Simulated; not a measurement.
# Rh8V8, PBE: a self-consistent calculation at fixed positions

Program: an electronic-structure code (development build), plane waves with its own PAW datasets. The cell is strained, with displaced atoms. It was generated, and needn't be a real material.

## Input

Lengths are in Å, energies in eV and positions fractional. Keys for the starting density, mixing and convergence are left out.

```yaml
crystal:
  lattice:
    - [5.495837, -0.014418, -0.034058]
    - [2.711231, 5.613346, 3.695724]
    - [-2.75577, -5.532698, 3.606443]
  atoms:
    - { symbol: Rh, position: [0.953852, 0.032364, 0.011749] }
    - { symbol: Rh, position: [0.480908, 0.002077, 0.966307] }
    - { symbol: Rh, position: [0.531803, 0.490699, 0.501384] }
    - { symbol: Rh, position: [0.287229, 0.741053, 0.266137] }
    - { symbol: Rh, position: [0.967896, 0.50441, 0.486963] }
    - { symbol: Rh, position: [0.739982, 0.765502, 0.26645] }
    - { symbol: Rh, position: [0.766232, 0.231761, 0.74149] }
    - { symbol: Rh, position: [0.237263, 0.252491, 0.733503] }
    - { symbol: V, position: [0.12833, 0.392925, 0.167968] }
    - { symbol: V, position: [0.628619, 0.414193, 0.12577] }
    - { symbol: V, position: [0.664495, 0.811655, 0.646673] }
    - { symbol: V, position: [0.346114, 0.157376, 0.400398] }
    - { symbol: V, position: [0.137132, 0.87548, 0.657551] }
    - { symbol: V, position: [0.816775, 0.110368, 0.345321] }
    - { symbol: V, position: [0.94224, 0.648556, 0.918238] }
    - { symbol: V, position: [0.368373, 0.650578, 0.892435] }
kpoints:
  mp_grid: { grid: [4, 3, 3], shift: [0.0, 0.5, 0.5] }
magnetization:
  spin_polarized: false
scf:
  occupations: { method: fermi_dirac }
  lower_state_search: "off"
hamiltonian:
  pseudopotentials: { kind: paw }
  xc: pbe
basis:
  ecutwfc: 420
```

## Result

- Free energy: -74525.2285 eV per cell, -4657.8268 eV per atom (its zero depends on the PAW datasets)
- Energy extrapolated to zero smearing: -74524.9181 eV per cell
- Valence electrons: 240
- k-points at the start of the run: 19
- Spin: not polarised

Electrons near each atom are the smooth valence density's integral over a sphere (radii in Å: Rh 1.40, V 1.40). The spheres may overlap, only waves up to 11 Å⁻¹ are summed, and the values aren't ionic charges.

| Atom | Electrons |
|---|---|
| Rh 1 | 16.58 |
| Rh 2 | 16.60 |
| Rh 3 | 16.65 |
| Rh 4 | 16.56 |
| Rh 5 | 16.75 |
| Rh 6 | 16.55 |
| Rh 7 | 16.37 |
| Rh 8 | 16.39 |
| V 9 | 12.42 |
| V 10 | 12.58 |
| V 11 | 12.84 |
| V 12 | 12.40 |
| V 13 | 12.47 |
| V 14 | 12.43 |
| V 15 | 12.48 |
| V 16 | 12.39 |

Long-wave Fourier components of the smooth valence density, as the integral over the cell of the density times exp(-iG·r), in electrons:

| h k l | d, Å | Re | Im |
|---|---|---|---|
| 0 1 0 | 6.172 | -2.98 | 3.60 |
| 0 0 1 | 6.048 | -2.05 | -1.73 |
| 0 1 -1 | 5.579 | 7.46 | -5.25 |
| 1 0 0 | 4.940 | 0.48 | 6.30 |
| 1 1 -1 | 4.920 | 5.14 | 5.26 |
| 1 0 -1 | 4.417 | -1.76 | -5.22 |
| 1 1 0 | 4.365 | 0.23 | -1.71 |
| 0 1 1 | 3.650 | 25.2 | 13.1 |
| 1 -1 0 | 3.493 | 1.83 | 6.22 |
| 1 2 -1 | 3.453 | -15.6 | -3.04 |
| 1 1 -2 | 3.434 | 6.06 | 6.45 |
| 1 0 1 | 3.423 | 7.61 | -0.99 |
| 0 2 -1 | 3.344 | 7.31 | 4.54 |
| 0 1 -2 | 3.285 | -2.31 | -6.77 |

This state isn't known to be the ground state.
